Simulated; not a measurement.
# MoO3Ba, r2SCAN +U with spin-orbit coupling: a self-consistent calculation at fixed positions

Program: an electronic-structure code (development build), plane waves with its own PAW datasets. The cell is a known structure type with other elements put in, at an estimated volume, with no exact symmetry. It was generated, and needn't be a real material.

## Input

Lengths are in Å, energies in eV and positions fractional. Keys for the starting density, mixing and convergence are left out.

```yaml
crystal:
  lattice:
    - [4.00871081, 0.0, 0.0]
    - [0.0, 4.00871081, 0.0]
    - [0.0, 0.0, 4.00871081]
  atoms:
    - { symbol: Mo, position: [0.988804257, 0.01881476, 0.985362443] }
    - { symbol: O, position: [0.52324357, 0.981145617, 0.037437099] }
    - { symbol: O, position: [0.003298554, 0.514637091, 0.006756141] }
    - { symbol: O, position: [0.000267633, 0.987696102, 0.513227676] }
    - { symbol: Ba, position: [0.495789228, 0.514468158, 0.457550742] }
kpoints:
  mp_grid: { grid: [5, 5, 5], shift: [0.0, 0.0, 0.0] }
magnetization:
  noncollinear: true
  spin_orbit: true
scf:
  occupations: { method: fermi_dirac, width: 0.0389 }
hamiltonian:
  pseudopotentials: { kind: paw_fr }
  xc: r2scan
  hubbard:
    projectors: all-electron-ortho-atomic
    sites: [{ species: Mo, l: d, u_eff: 3.1 }]
basis:
  ecutwfc: 500
```

## Result

- Free energy: -12619.5886 eV per cell, -2523.9177 eV per atom (its zero depends on the PAW datasets)
- Energy extrapolated to zero smearing: -12619.5854 eV per cell
- Valence electrons: 42
- k-points at the start of the run: 63
- Spin: spinor wavefunctions, with every site's spin moment under 0.01 μB

Electrons near each atom are the smooth valence density's integral over a sphere (radii in Å: Mo 1.40, O 0.95, Ba 1.40). The spheres may overlap, only waves up to 11 Å⁻¹ are summed, and the values aren't ionic charges.

| Atom | Electrons |
|---|---|
| Mo 1 | 13.38 |
| O 2 | 5.82 |
| O 3 | 5.79 |
| O 4 | 5.80 |
| Ba 5 | 7.47 |

Eigenvalues of the Hubbard occupation matrices (spin and orbital together):

- Mo 1 4d: 0.32 0.32 0.33 0.33 0.45 0.45 0.56 0.56 0.59 0.59

Long-wave Fourier components of the smooth valence density, as the integral over the cell of the density times exp(-iG·r), in electrons:

| h k l | d, Å | Re | Im |
|---|---|---|---|
| 0 0 1 | 4.009 | 9.54 | -1.51 |
| 0 1 0 | 4.009 | 9.43 | 0.83 |
| 1 0 0 | 4.009 | 9.57 | 1.18 |
| 0 1 1 | 2.835 | 5.81 | 0.46 |
| 0 1 -1 | 2.835 | 5.34 | -1.55 |
| 1 0 1 | 2.835 | 5.96 | 3.78 |
| 1 0 -1 | 2.835 | 5.83 | -1.53 |
| 1 1 0 | 2.835 | 5.87 | 0.41 |
| 1 -1 0 | 2.835 | 5.86 | 2.20 |
| 1 1 1 | 2.314 | -7.00 | 1.46 |
| 1 1 -1 | 2.314 | -7.00 | -1.28 |
| 1 -1 1 | 2.314 | -6.79 | 3.14 |
| 1 -1 -1 | 2.314 | -7.18 | 0.49 |
| 0 0 2 | 2.004 | 13.9 | -0.91 |

A later search on this cell and these settings reached a state 134 meV per atom lower, so the state above isn't the ground state.
